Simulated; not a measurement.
# Sr2V2O6, r2SCAN +U: a self-consistent calculation at fixed positions

Program: an electronic-structure code (development build), plane waves with its own PAW datasets. The cell matches entry 1512119 of the Crystallography Open Database, at 1.046 times its volume per atom.

## Input

Lengths are in Å, energies in eV and positions fractional. Keys for the starting density, mixing and convergence are left out.

```yaml
crystal:
  lattice:
    - [3.89844966, 3.89844966, 0.0]
    - [3.89844966, -3.89844966, 0.0]
    - [0.0, 0.0, 3.89844966]
  atoms:
    - { symbol: Sr, position: [0.0, 0.5, 0.5], spin: 0.0 }
    - { symbol: Sr, position: [0.5, 0.0, 0.5], spin: 0.0 }
    - { symbol: V, position: [0.0, 0.0, 0.0], spin: 2.0 }
    - { symbol: V, position: [0.5, 0.5, 0.0], spin: 2.0 }
    - { symbol: O, position: [0.25, 0.25, 0.0], spin: 0.0 }
    - { symbol: O, position: [0.75, 0.75, 0.0], spin: 0.0 }
    - { symbol: O, position: [0.25, 0.75, 0.0], spin: 0.0 }
    - { symbol: O, position: [0.75, 0.25, 0.0], spin: 0.0 }
    - { symbol: O, position: [0.0, 0.0, 0.5], spin: 0.0 }
    - { symbol: O, position: [0.5, 0.5, 0.5], spin: 0.0 }
kpoints:
  mp_grid: { grid: [3, 3, 5], shift: [0.5, 0.5, 0.5] }
magnetization:
  spin_polarized: true
scf:
  occupations: { method: fermi_dirac }
hamiltonian:
  pseudopotentials: { kind: paw }
  xc: r2scan
  hubbard:
    projectors: all-electron-ortho-atomic
    sites: [{ species: V, l: d, u_eff: 5.84 }]
basis:
  ecutwfc: 500
```

## Result

- Free energy: -16360.7133 eV per cell, -1636.0713 eV per atom (its zero depends on the PAW datasets)
- Energy extrapolated to zero smearing: -16360.7133 eV per cell
- Valence electrons: 82
- k-points at the start of the run: 23 (the crystal's symmetry wasn't imposed)
- Spin: collinear
- Total spin moment of the cell: about 2.0 μB

Electrons near each atom are the smooth valence density's integral over a sphere (radii in Å: Sr 1.40, V 1.40, O 0.95). The spheres may overlap, only waves up to 11 Å⁻¹ are summed, and the values aren't ionic charges. The spin moments are the program's own, from other spheres that don't overlap.

| Atom | Electrons | Spin moment, μB |
|---|---|---|
| Sr 1 | 8.05 | 0.00 |
| Sr 2 | 8.05 | 0.00 |
| V 3 | 13.03 | 0.90 |
| V 4 | 13.03 | 0.90 |
| O 5 | 5.78 | -0.04 |
| O 6 | 5.78 | -0.04 |
| O 7 | 5.78 | -0.04 |
| O 8 | 5.78 | -0.04 |
| O 9 | 5.78 | -0.03 |
| O 10 | 5.78 | -0.03 |

Long-wave Fourier components of the smooth valence density, as its integral over the cell times exp(-iG·r), in electrons:

| h k l | d, Å | Re | Im |
|---|---|---|---|
| 1 1 0 | 3.898 | 17.1 | 0.00 |
| 1 -1 0 | 3.898 | 17.1 | 0.00 |
| 0 0 1 | 3.898 | 17.1 | 0.00 |
| 1 0 1 | 3.183 | -0.06 | 0.00 |
| 1 0 -1 | 3.183 | 0.06 | 0.00 |
| 0 2 0 | 2.757 | 14.9 | 0.00 |
| 1 1 1 | 2.757 | 14.8 | 0.00 |
| 1 1 -1 | 2.757 | 14.9 | 0.00 |
| 1 -1 1 | 2.757 | 14.9 | 0.00 |
| 1 -1 -1 | 2.757 | 14.8 | 0.00 |
| 2 0 0 | 2.757 | 14.8 | 0.00 |
| 1 2 0 | 2.466 | 0.07 | 0.00 |
| 1 -2 0 | 2.466 | -0.07 | 0.00 |
| 2 1 0 | 2.466 | 0.07 | 0.00 |

This state isn't known to be the ground state.
